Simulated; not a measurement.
# PCaS4Co, r2SCAN with spin-orbit coupling: a self-consistent calculation at fixed positions

Program: an electronic-structure code (development build), plane waves with its own PAW datasets. The cell is a known structure type with other elements put in, at an estimated volume. It was generated, and needn't be a real material.

## Input

Lengths are in Å, energies in eV and positions fractional. Keys for the starting density, mixing and convergence are left out.

```yaml
crystal:
  lattice:
    - [0.0, 5.965309, 0.0]
    - [5.965309, 0.0, 0.0]
    - [2.982655, 2.982655, -4.633563]
  atoms:
    - { symbol: P, position: [0.75, 0.25, 0.5] }
    - { symbol: Ca, position: [0.5, 0.5, 0.0] }
    - { symbol: S, position: [0.412, 0.9223, 0.7304] }
    - { symbol: S, position: [0.0777, 0.1424, 0.2696] }
    - { symbol: S, position: [0.8576, 0.3473, 0.7304] }
    - { symbol: S, position: [0.6527, 0.588, 0.2696] }
    - { symbol: Co, position: [0.0, 0.0, 0.0], spin: 3, spin_axis: [-0.57142, -0.5467, -0.61205] }
kpoints:
  mp_grid: { grid: [4, 4, 4], shift: [0.0, 0.0, 0.5] }
magnetization:
  noncollinear: true
  spin_orbit: true
scf:
  occupations: { method: fermi_dirac }
hamiltonian:
  pseudopotentials: { kind: paw_fr }
  xc: r2scan
basis:
  ecutwfc: 500
```

## Result

- Free energy: -11336.8730 eV per cell, -1619.5533 eV per atom (its zero depends on the PAW datasets)
- Energy extrapolated to zero smearing: -11336.8690 eV per cell
- Valence electrons: 56
- k-points at the start of the run: 64
- Spin: spinor wavefunctions
- Total spin moment of the cell: about (-1.1, -1.1, -1.2) μB

Electrons near each atom are the smooth valence density's integral over a sphere (radii in Å: P 1.39, Ca 1.40, S 1.32, Co 1.39). The spheres may overlap, only waves up to 11 Å⁻¹ are summed, and the values aren't ionic charges. The spin moments are the program's own, under a smooth weight round each atom that overlaps its neighbours', so an atom can show some of a neighbour's spin and they needn't add up to the total.

| Atom | Electrons | Spin moment (x, y, z), μB |
|---|---|---|
| P 1 | 5.16 | 0.01, 0.01, 0.01 |
| Ca 2 | 8.75 | 0.00, 0.00, 0.00 |
| S 3 | 5.48 | -0.01, -0.01, -0.01 |
| S 4 | 5.48 | -0.01, -0.01, -0.01 |
| S 5 | 5.48 | -0.01, -0.01, -0.01 |
| S 6 | 5.48 | -0.01, -0.01, -0.01 |
| Co 7 | 16.22 | -1.07, -1.02, -1.15 |

Long-wave Fourier components of the smooth valence density, as its integral over the cell times exp(-iG·r), in electrons:

| h k l | d, Å | Re | Im |
|---|---|---|---|
| 0 1 1 | 5.016 | 7.68 | 5.93 |
| 1 0 1 | 5.016 | 7.68 | -5.98 |
| 0 1 0 | 5.016 | 7.68 | -5.93 |
| 1 0 0 | 5.016 | 7.68 | 5.98 |
| 0 0 1 | 4.634 | 16.9 | -0.05 |
| 1 -1 0 | 4.218 | 18.0 | 0.00 |
| 1 1 1 | 4.218 | 18.1 | 0.00 |
| 1 1 2 | 3.119 | 20.4 | 10.7 |
| 1 -1 1 | 3.119 | 20.4 | -10.7 |
| 1 -1 -1 | 3.119 | 20.4 | 10.7 |
| 1 1 0 | 3.119 | 20.4 | -10.7 |
| 0 2 1 | 2.983 | 10.2 | 0.00 |
| 2 0 1 | 2.983 | 10.2 | 0.00 |
| 0 1 2 | 2.743 | 6.49 | -0.11 |

This state isn't known to be the ground state.
